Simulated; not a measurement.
# Mg4Ba4Ge4, PBE: a self-consistent calculation at fixed positions

Program: an electronic-structure code (development build), plane waves with its own PAW datasets. The cell is a slab in vacuum. It was generated, and needn't be a real material.

## Input

Lengths are in Å, energies in eV and positions fractional. Keys for the starting density, mixing and convergence are left out.

```yaml
crystal:
  lattice:
    - [4.560423, 0.0, 0.0]
    - [0.078235, 7.621128, 0.0]
    - [0.0, 0.0, 24.06703848]
  atoms:
    - { symbol: Mg, position: [0.014209, 0.976565, 0.36494602] }
    - { symbol: Mg, position: [0.01286, 0.957871, 0.55887211] }
    - { symbol: Mg, position: [0.497707, 0.987339, 0.45866094] }
    - { symbol: Mg, position: [0.508406, 0.980276, 0.64681986] }
    - { symbol: Ba, position: [0.986452, 0.650388, 0.45243758] }
    - { symbol: Ba, position: [0.959734, 0.611996, 0.64571108] }
    - { symbol: Ba, position: [0.463431, 0.327299, 0.36116073] }
    - { symbol: Ba, position: [0.502149, 0.29816, 0.55086119] }
    - { symbol: Ge, position: [0.996465, 0.191979, 0.46678004] }
    - { symbol: Ge, position: [0.957746, 0.164406, 0.64312623] }
    - { symbol: Ge, position: [0.524625, 0.800495, 0.35318014] }
    - { symbol: Ge, position: [0.464372, 0.778755, 0.55856063] }
kpoints:
  mp_grid: { grid: [4, 3, 1], shift: [0.0, 0.0, 0.0] }
magnetization:
  spin_polarized: false
scf:
  occupations: { method: fermi_dirac }
  lower_state_search: "off"
hamiltonian:
  pseudopotentials: { kind: paw }
  xc: pbe
efield:
  axis: 3
  dipole_correction: true
basis:
  ecutwfc: 420
```

## Result

- Free energy: -48675.3566 eV per cell, -4056.2797 eV per atom (its zero depends on the PAW datasets)
- Energy extrapolated to zero smearing: -48675.2641 eV per cell
- Valence electrons: 136
- k-points at the start of the run: 7
- Spin: not polarised

Electrons near each atom are the smooth valence density's integral over a sphere (radii in Å: Mg 1.40, Ba 1.40, Ge 1.40). The spheres may overlap, only waves up to 11 Å⁻¹ are summed, and the values aren't ionic charges.

| Atom | Electrons |
|---|---|
| Mg 1 | 8.99 |
| Mg 2 | 9.18 |
| Mg 3 | 9.00 |
| Mg 4 | 9.05 |
| Ba 5 | 7.39 |
| Ba 6 | 7.37 |
| Ba 7 | 7.36 |
| Ba 8 | 7.47 |
| Ge 9 | 12.95 |
| Ge 10 | 12.93 |
| Ge 11 | 12.81 |
| Ge 12 | 13.02 |

Long-wave Fourier components of the smooth valence density, as the integral over the cell of the density times exp(-iG·r), in electrons:

| h k l | d, Å | Re | Im |
|---|---|---|---|
| 0 0 1 | 24.067 | -106 | 3.89 |
| 0 0 2 | 12.034 | 38.7 | -5.40 |
| 0 0 3 | 8.022 | 18.0 | 4.28 |
| 0 1 0 | 7.621 | 37.6 | 4.43 |
| 0 1 1 | 7.266 | -23.2 | -0.76 |
| 0 1 -1 | 7.266 | -35.5 | -4.52 |
| 0 1 2 | 6.439 | 5.65 | -3.87 |
| 0 1 -2 | 6.439 | 15.2 | 1.07 |
| 0 0 4 | 6.017 | -31.9 | -2.11 |
| 0 1 3 | 5.525 | 0.91 | 6.47 |
| 0 1 -3 | 5.525 | 11.6 | 3.54 |
| 0 0 5 | 4.813 | 8.61 | 0.21 |
| 0 1 4 | 4.722 | 7.11 | -6.31 |
| 0 1 -4 | 4.722 | -28.7 | -6.87 |

This state isn't known to be the ground state.
